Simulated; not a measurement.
# Ru, PBE: a self-consistent calculation at fixed positions

Program: an electronic-structure code (development build), plane waves with its own PAW datasets. The cell is a known structure type with other elements put in, then strained and with its atoms displaced. It was generated, and needn't be a real material.

## Input

Lengths are in Å, energies in eV and positions fractional. Keys for the starting density, mixing and convergence are left out.

```yaml
crystal:
  lattice:
    - [0.016228, 1.926246, 1.894933]
    - [1.833469, 0.054289, 1.856871]
    - [1.886478, 1.941194, 0.00128]
  atoms:
    - { symbol: Ru, position: [0.020597, 0.92749, 0.90124] }
kpoints:
  mp_grid: { grid: [8, 8, 8], shift: [0.5, 0.0, 0.0] }
magnetization:
  spin_polarized: false
scf:
  occupations: { method: fermi_dirac }
  lower_state_search: "off"
hamiltonian:
  pseudopotentials: { kind: paw }
  xc: pbe
basis:
  ecutwfc: 420
```

## Result

- Free energy: -5878.5344 eV per cell, -5878.5344 eV per atom (its zero depends on the PAW datasets)
- Energy extrapolated to zero smearing: -5878.5171 eV per cell
- Valence electrons: 16
- k-points at the start of the run: 256
- Spin: not polarised

Electrons near each atom are the smooth valence density's integral over a sphere (radii in Å: Ru 1.40). The spheres may overlap, only waves up to 11 Å⁻¹ are summed, and the values aren't ionic charges.

| Atom | Electrons |
|---|---|
| Ru 1 | 15.52 |

Long-wave Fourier components of the smooth valence density, as its integral over the cell times exp(-iG·r), in electrons:

| h k l | d, Å | Re | Im |
|---|---|---|---|
| 1 1 1 | 2.194 | 3.88 | 5.38 |
| 0 0 1 | 2.194 | 5.39 | 3.85 |
| 1 0 0 | 2.170 | 6.47 | -0.84 |
| 0 1 0 | 2.112 | 5.61 | 2.75 |
| 1 0 1 | 1.905 | 4.64 | 2.48 |
| 1 1 0 | 1.875 | 4.84 | 1.64 |
| 0 1 1 | 1.851 | 2.37 | 4.39 |
| 1 1 2 | 1.353 | 0.01 | 2.28 |
| 2 1 1 | 1.351 | 1.55 | 1.65 |
| 1 0 -1 | 1.331 | 1.57 | -1.47 |
| 0 1 -1 | 1.322 | 2.07 | -0.34 |
| 1 2 1 | 1.304 | 0.34 | 1.97 |
| 1 -1 0 | 1.304 | 1.66 | -1.10 |
| 2 1 2 | 1.161 | 0.16 | 1.18 |

This state isn't known to be the ground state.
